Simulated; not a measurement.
# Ni4Hf2, PBE: a self-consistent calculation at fixed positions

Program: an electronic-structure code (development build), plane waves with its own PAW datasets. The cell matches entry 1522692 of the Crystallography Open Database, at 1.029 times its volume per atom.

## Input

Lengths are in Å, energies in eV and positions fractional. Keys for the starting density, mixing and convergence are left out.

```yaml
crystal:
  lattice:
    - [0.0, 3.486281, 3.486281]
    - [3.486281, 0.0, 3.486281]
    - [3.486281, 3.486281, 0.0]
  atoms:
    - { symbol: Ni, position: [0.625, 0.625, 0.625] }
    - { symbol: Ni, position: [0.125, 0.625, 0.625] }
    - { symbol: Ni, position: [0.625, 0.625, 0.125] }
    - { symbol: Ni, position: [0.625, 0.125, 0.625] }
    - { symbol: Hf, position: [0.0, 0.0, 0.0] }
    - { symbol: Hf, position: [0.25, 0.25, 0.25] }
kpoints:
  mp_grid: { grid: [5, 5, 5], shift: [0.0, 0.0, 0.0] }
magnetization:
  spin_polarized: false
scf:
  occupations: { method: fermi_dirac }
  lower_state_search: "off"
hamiltonian:
  pseudopotentials: { kind: paw }
  xc: pbe
basis:
  ecutwfc: 420
```

## Result

- Free energy: -54804.5312 eV per cell, -9134.0885 eV per atom (its zero depends on the PAW datasets)
- Energy extrapolated to zero smearing: -54804.4585 eV per cell
- Valence electrons: 124
- k-points at the start of the run: 10
- Spin: not polarised

Electrons near each atom are the smooth valence density's integral over a sphere (radii in Å: Ni 1.38, Hf 1.40). The spheres may overlap, only waves up to 11 Å⁻¹ are summed, and the values aren't ionic charges.

| Atom | Electrons |
|---|---|
| Ni 1 | 17.99 |
| Ni 2 | 17.99 |
| Ni 3 | 17.99 |
| Ni 4 | 17.99 |
| Hf 5 | 23.88 |
| Hf 6 | 23.88 |

Long-wave Fourier components of the smooth valence density, as its integral over the cell times exp(-iG·r), in electrons:

| h k l | d, Å | Re | Im |
|---|---|---|---|
| 0 0 1 | 4.026 | -1.26 | 1.26 |
| 0 1 0 | 4.026 | -1.26 | 1.26 |
| 1 0 0 | 4.026 | -1.26 | 1.26 |
| 1 1 1 | 4.026 | -1.26 | -1.26 |
| 0 1 -1 | 2.465 | 29.8 | 0.00 |
| 1 0 -1 | 2.465 | 29.8 | 0.00 |
| 1 1 2 | 2.465 | 29.8 | 0.00 |
| 1 2 1 | 2.465 | 29.8 | 0.00 |
| 1 -1 0 | 2.465 | 29.8 | 0.00 |
| 2 1 1 | 2.465 | 29.8 | 0.00 |
| 0 1 2 | 2.102 | 28.2 | 28.2 |
| 0 2 1 | 2.102 | 28.2 | 28.2 |
| 1 0 2 | 2.102 | 28.2 | 28.2 |
| 1 1 -1 | 2.102 | 28.2 | -28.2 |

This state isn't known to be the ground state.
